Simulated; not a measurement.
# KSe2In, Hartree-Fock: a self-consistent calculation at fixed positions

Program: an electronic-structure code (development build), plane waves with its own PAW datasets. The cell is a known structure type with other elements put in, at an estimated volume. It was generated, and needn't be a real material.

## Input

Lengths are in Å, energies in eV and positions fractional. Keys for the starting density, mixing and convergence are left out.

```yaml
crystal:
  lattice:
    - [4.211046, 0.0, 0.0]
    - [-2.105523, 3.646881, 0.0]
    - [-2.105523, 1.215627, 7.382403]
  atoms:
    - { symbol: K, position: [0.5, 0.5, 0.5] }
    - { symbol: Se, position: [0.26, 0.74, 0.78] }
    - { symbol: Se, position: [0.74, 0.26, 0.22] }
    - { symbol: In, position: [0.0, 0.0, 0.0] }
kpoints:
  mp_grid: { grid: [3, 3, 2], shift: [0, 0, 0] }
magnetization:
  spin_polarized: false
scf:
  occupations: { method: gaussian, width: 0.1483 }
hamiltonian:
  pseudopotentials: { kind: paw }
  xc: hf
basis:
  ecutwfc: 420
```

## Result

The hybrid ran on the mesh above. Its free energy and density were then corrected to a 5×5×3 mesh, by adding the change that a PBE run showed between the two meshes.

- Free energy: -17924.6142 eV per cell, -4481.1536 eV per atom (its zero depends on the PAW datasets)
- Valence electrons: 54
- k-points at the start of the run: 8
- Spin: not polarised

Electrons near each atom are the smooth valence density's integral over a sphere (radii in Å: K 1.40, Se 1.40, In 1.40). The spheres may overlap, only waves up to 11 Å⁻¹ are summed, and the values aren't ionic charges.

| Atom | Electrons |
|---|---|
| K 1 | 7.87 |
| Se 2 | 15.04 |
| Se 3 | 15.04 |
| In 4 | 10.95 |

Long-wave Fourier components of the smooth valence density, as the integral over the cell of the density times exp(-iG·r), in electrons:

| h k l | d, Å | Re | Im |
|---|---|---|---|
| 0 0 1 | 7.382 | 9.21 | 0.00 |
| 0 0 2 | 3.691 | -8.36 | 0.00 |
| 0 1 0 | 3.598 | 1.16 | 0.00 |
| 1 0 0 | 3.598 | 1.16 | 0.00 |
| 1 -1 -1 | 3.598 | 1.16 | 0.00 |
| 0 1 1 | 3.464 | -9.73 | 0.00 |
| 1 0 -1 | 3.464 | -9.73 | 0.00 |
| 1 -1 0 | 3.464 | -9.73 | 0.00 |
| 0 1 -1 | 3.046 | 34.0 | 0.00 |
| 1 0 1 | 3.046 | 34.0 | 0.00 |
| 1 -1 -2 | 3.046 | 34.0 | 0.00 |
| 0 1 2 | 2.815 | -4.17 | 0.00 |
| 1 0 -2 | 2.815 | -4.17 | 0.00 |
| 1 -1 1 | 2.815 | -4.17 | 0.00 |

This state isn't known to be the ground state.
